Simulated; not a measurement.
# Sn4Cu4La2, a composed functional: a self-consistent calculation at fixed positions

Program: an electronic-structure code (development build), plane waves with its own PAW datasets. The cell is disordered. It was generated, and needn't be a real material.

## Input

Lengths are in Å, energies in eV and positions fractional. Keys for the starting density, mixing and convergence are left out.

```yaml
crystal:
  lattice:
    - [4.628763, 0.154599, -0.422927]
    - [-0.857701, 7.457448, 0.411646]
    - [0.447297, -0.975489, 6.509859]
  atoms:
    - { symbol: Sn, position: [0.28598, 0.92535, 0.707258] }
    - { symbol: Sn, position: [0.159711, 0.462122, 0.686616] }
    - { symbol: Cu, position: [0.111587, 0.549157, 0.146474] }
    - { symbol: Cu, position: [0.668507, 0.50319, 0.888082] }
    - { symbol: La, position: [0.955659, 0.933628, 0.10501] }
    - { symbol: La, position: [0.706673, 0.681527, 0.491412] }
    - { symbol: Sn, position: [0.486215, 0.185785, 0.002156] }
    - { symbol: Sn, position: [0.828619, 0.295793, 0.336165] }
    - { symbol: Cu, position: [0.316667, 0.177563, 0.456431] }
    - { symbol: Cu, position: [0.867282, 0.145134, 0.710752] }
kpoints:
  mp_grid: { grid: [4, 3, 3], shift: [0.5, 0.5, 0.0] }
magnetization:
  spin_polarized: false
scf:
  occupations: { method: gaussian, width: 0.1723 }
  lower_state_search: "off"
hamiltonian:
  pseudopotentials: { kind: paw }
  xc: { exchange: { rpw86: 0.74, pbe: 0.26 }, correlation: pbe }
basis:
  ecutwfc: 420
```

## Result

- Free energy: -63410.3372 eV per cell, -6341.0337 eV per atom (its zero depends on the PAW datasets)
- Energy extrapolated to zero smearing: -63410.2885 eV per cell
- Valence electrons: 154
- k-points at the start of the run: 18
- Spin: not polarised

Electrons near each atom are the smooth valence density's integral over a sphere (radii in Å: Sn 1.40, Cu 1.40, La 1.40). The spheres may overlap, only waves up to 11 Å⁻¹ are summed, and the values aren't ionic charges.

| Atom | Electrons |
|---|---|
| Sn 1 | 12.45 |
| Sn 2 | 12.41 |
| Cu 3 | 18.33 |
| Cu 4 | 18.46 |
| La 5 | 8.31 |
| La 6 | 8.31 |
| Sn 7 | 12.50 |
| Sn 8 | 12.52 |
| Cu 9 | 18.56 |
| Cu 10 | 18.48 |

Long-wave Fourier components of the smooth valence density, as its integral over the cell times exp(-iG·r), in electrons:

| h k l | d, Å | Re | Im |
|---|---|---|---|
| 0 1 0 | 7.450 | -11.5 | -33.7 |
| 0 0 1 | 6.560 | -0.95 | 16.5 |
| 0 1 -1 | 5.197 | -19.8 | 3.66 |
| 0 1 1 | 4.689 | -13.7 | 20.6 |
| 1 0 0 | 4.630 | 11.6 | -1.75 |
| 1 -1 0 | 4.099 | -10.2 | -11.9 |
| 1 0 -1 | 3.849 | 4.62 | 18.9 |
| 1 1 0 | 3.785 | -3.16 | -3.50 |
| 0 2 0 | 3.725 | 14.8 | -27.5 |
| 1 0 1 | 3.720 | -10.2 | 4.92 |
| 1 -1 1 | 3.516 | -13.0 | -2.57 |
| 1 -1 -1 | 3.438 | -3.16 | -17.0 |
| 1 1 -1 | 3.401 | -6.53 | -3.72 |
| 0 2 -1 | 3.393 | 28.5 | -12.8 |

This state isn't known to be the ground state.
